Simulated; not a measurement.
# As2Al2F9Cs2, r2SCAN: a self-consistent calculation at fixed positions

Program: an electronic-structure code (development build), plane waves with its own PAW datasets. The cell is a known structure type with other elements put in, at an estimated volume. It was generated, and needn't be a real material.

## Input

Lengths are in Å, energies in eV and positions fractional. Keys for the starting density, mixing and convergence are left out.

```yaml
crystal:
  lattice:
    - [7.547292, 0.0, 0.0]
    - [-0.775107, 8.52528, 0.0]
    - [-1.643944, -1.710743, 4.677124]
  atoms:
    - { symbol: As, position: [0.8555, 0.2769, 0.1248] }
    - { symbol: As, position: [0.1445, 0.7231, 0.8752] }
    - { symbol: Al, position: [0.7241, 0.4694, 0.6738] }
    - { symbol: Al, position: [0.2759, 0.5306, 0.3262] }
    - { symbol: F, position: [0.79, 0.2812, 0.436] }
    - { symbol: F, position: [0.21, 0.7188, 0.564] }
    - { symbol: F, position: [0.772, 0.1098, 0.878] }
    - { symbol: F, position: [0.228, 0.8902, 0.122] }
    - { symbol: F, position: [0.762, 0.432, 0.041] }
    - { symbol: F, position: [0.238, 0.568, 0.959] }
    - { symbol: F, position: [0.913, 0.6721, 0.792] }
    - { symbol: F, position: [0.087, 0.3279, 0.208] }
    - { symbol: F, position: [0.5, 0.5, 0.5] }
    - { symbol: Cs, position: [0.7033, 0.8477, 0.2835] }
    - { symbol: Cs, position: [0.2967, 0.1523, 0.7165] }
kpoints:
  mp_grid: { grid: [3, 3, 4], shift: [0.5, 0.5, 0.5] }
magnetization:
  spin_polarized: false
scf:
  occupations: { method: gaussian, width: 0.2699 }
  lower_state_search: "off"
hamiltonian:
  pseudopotentials: { kind: paw }
  xc: r2scan
basis:
  ecutwfc: 500
```

## Result

- Free energy: -29455.4695 eV per cell, -1963.6980 eV per atom (its zero depends on the PAW datasets)
- Energy extrapolated to zero smearing: -29455.3705 eV per cell
- Valence electrons: 117
- k-points at the start of the run: 18
- Spin: not polarised

Electrons near each atom are the smooth valence density's integral over a sphere (radii in Å: As 1.40, Al 1.40, F 0.96, Cs 1.40). The spheres may overlap, only waves up to 11 Å⁻¹ are summed, and the values aren't ionic charges.

| Atom | Electrons |
|---|---|
| As 1 | 17.73 |
| As 2 | 17.73 |
| Al 3 | 3.05 |
| Al 4 | 3.05 |
| F 5 | 6.82 |
| F 6 | 6.82 |
| F 7 | 7.00 |
| F 8 | 7.00 |
| F 9 | 6.90 |
| F 10 | 6.90 |
| F 11 | 6.93 |
| F 12 | 6.93 |
| F 13 | 6.86 |
| Cs 14 | 6.68 |
| Cs 15 | 6.68 |

Long-wave Fourier components of the smooth valence density, as its integral over the cell times exp(-iG·r), in electrons:

| h k l | d, Å | Re | Im |
|---|---|---|---|
| 0 1 0 | 8.007 | -18.2 | 0.00 |
| 1 0 0 | 7.019 | 22.8 | 0.00 |
| 1 -1 0 | 5.903 | -34.1 | 0.00 |
| 0 1 -1 | 4.824 | 19.1 | 0.00 |
| 1 1 0 | 4.817 | 27.8 | 0.00 |
| 1 0 -1 | 4.756 | 5.45 | 0.00 |
| 0 0 1 | 4.677 | 20.2 | 0.00 |
| 1 1 -1 | 4.533 | 28.7 | 0.00 |
| 0 2 0 | 4.003 | -24.6 | 0.00 |
| 1 -2 0 | 3.826 | -15.0 | 0.00 |
| 1 -1 -1 | 3.754 | -37.4 | 0.00 |
| 0 2 -1 | 3.742 | -37.1 | 0.00 |
| 1 -1 1 | 3.584 | -2.15 | 0.00 |
| 0 1 1 | 3.543 | -19.3 | 0.00 |

This state isn't known to be the ground state.
